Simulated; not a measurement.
# B2Na2P4K4, r2SCAN: a self-consistent calculation at fixed positions

Program: an electronic-structure code (development build), plane waves with its own PAW datasets. The cell is a known structure type with other elements put in, at an estimated volume, with no exact symmetry. It was generated, and needn't be a real material.

## Input

Lengths are in Å, energies in eV and positions fractional. Keys for the starting density, mixing and convergence are left out.

```yaml
crystal:
  lattice:
    - [-0.04011246, 5.06562828, -0.03598246]
    - [6.27090769, -2.58316935, -0.00016652]
    - [-0.05353946, 2.60791546, -10.37913642]
  atoms:
    - { symbol: B, position: [0.504097, 0.999611, 0.998117] }
    - { symbol: Na, position: [0.298915, 0.458266, 0.86357] }
    - { symbol: Na, position: [0.707772, 0.540096, 0.130674] }
    - { symbol: P, position: [0.450944, 0.301688, 0.376285] }
    - { symbol: P, position: [0.529291, 0.689985, 0.628966] }
    - { symbol: K, position: [0.02705, 0.847721, 0.814226] }
    - { symbol: K, position: [0.975552, 0.157501, 0.179038] }
    - { symbol: B, position: [0.486987, 0.49426, 0.500739] }
    - { symbol: P, position: [0.341557, 0.757827, 0.097151] }
    - { symbol: P, position: [0.658745, 0.241364, 0.9121] }
    - { symbol: K, position: [0.181136, 0.766065, 0.407506] }
    - { symbol: K, position: [0.844125, 0.243205, 0.589272] }
kpoints:
  mp_grid: { grid: [4, 3, 2], shift: [0.0, 0.0, 0.0] }
magnetization:
  spin_polarized: false
scf:
  occupations: { method: fermi_dirac }
  lower_state_search: "off"
hamiltonian:
  pseudopotentials: { kind: paw }
  xc: r2scan
basis:
  ecutwfc: 500
```

## Result

- Free energy: -12503.2521 eV per cell, -1041.9377 eV per atom (its zero depends on the PAW datasets)
- Energy extrapolated to zero smearing: -12503.2521 eV per cell
- Valence electrons: 80
- k-points at the start of the run: 14
- Spin: not polarised

Electrons near each atom are the smooth valence density's integral over a sphere (radii in Å: B 1.15, Na 1.40, P 1.39, K 1.40). The spheres may overlap, only waves up to 11 Å⁻¹ are summed, and the values aren't ionic charges.

| Atom | Electrons |
|---|---|
| B 1 | 2.99 |
| Na 2 | 8.28 |
| Na 3 | 8.28 |
| P 4 | 4.72 |
| P 5 | 4.68 |
| K 6 | 7.82 |
| K 7 | 7.82 |
| B 8 | 3.04 |
| P 9 | 4.65 |
| P 10 | 4.75 |
| K 11 | 7.83 |
| K 12 | 7.84 |

Long-wave Fourier components of the smooth valence density, as its integral over the cell times exp(-iG·r), in electrons:

| h k l | d, Å | Re | Im |
|---|---|---|---|
| 0 0 1 | 10.360 | 5.55 | 0.13 |
| 0 1 0 | 6.250 | -8.67 | -0.39 |
| 0 1 -1 | 5.352 | 0.17 | 0.24 |
| 0 1 1 | 5.351 | -1.93 | -0.39 |
| 0 0 2 | 5.180 | 2.40 | -0.51 |
| 1 -1 1 | 4.616 | 0.12 | 0.13 |
| 1 -1 0 | 4.589 | 0.23 | 0.73 |
| 1 0 1 | 4.567 | 0.74 | 1.42 |
| 1 0 0 | 4.541 | 0.77 | -1.07 |
| 0 1 -2 | 3.989 | 1.58 | -1.48 |
| 0 1 2 | 3.988 | -6.68 | -0.36 |
| 1 -1 2 | 3.922 | -0.96 | 0.11 |
| 1 0 2 | 3.892 | 12.3 | -0.48 |
| 1 -1 -1 | 3.873 | 10.4 | -1.34 |

This state isn't known to be the ground state.
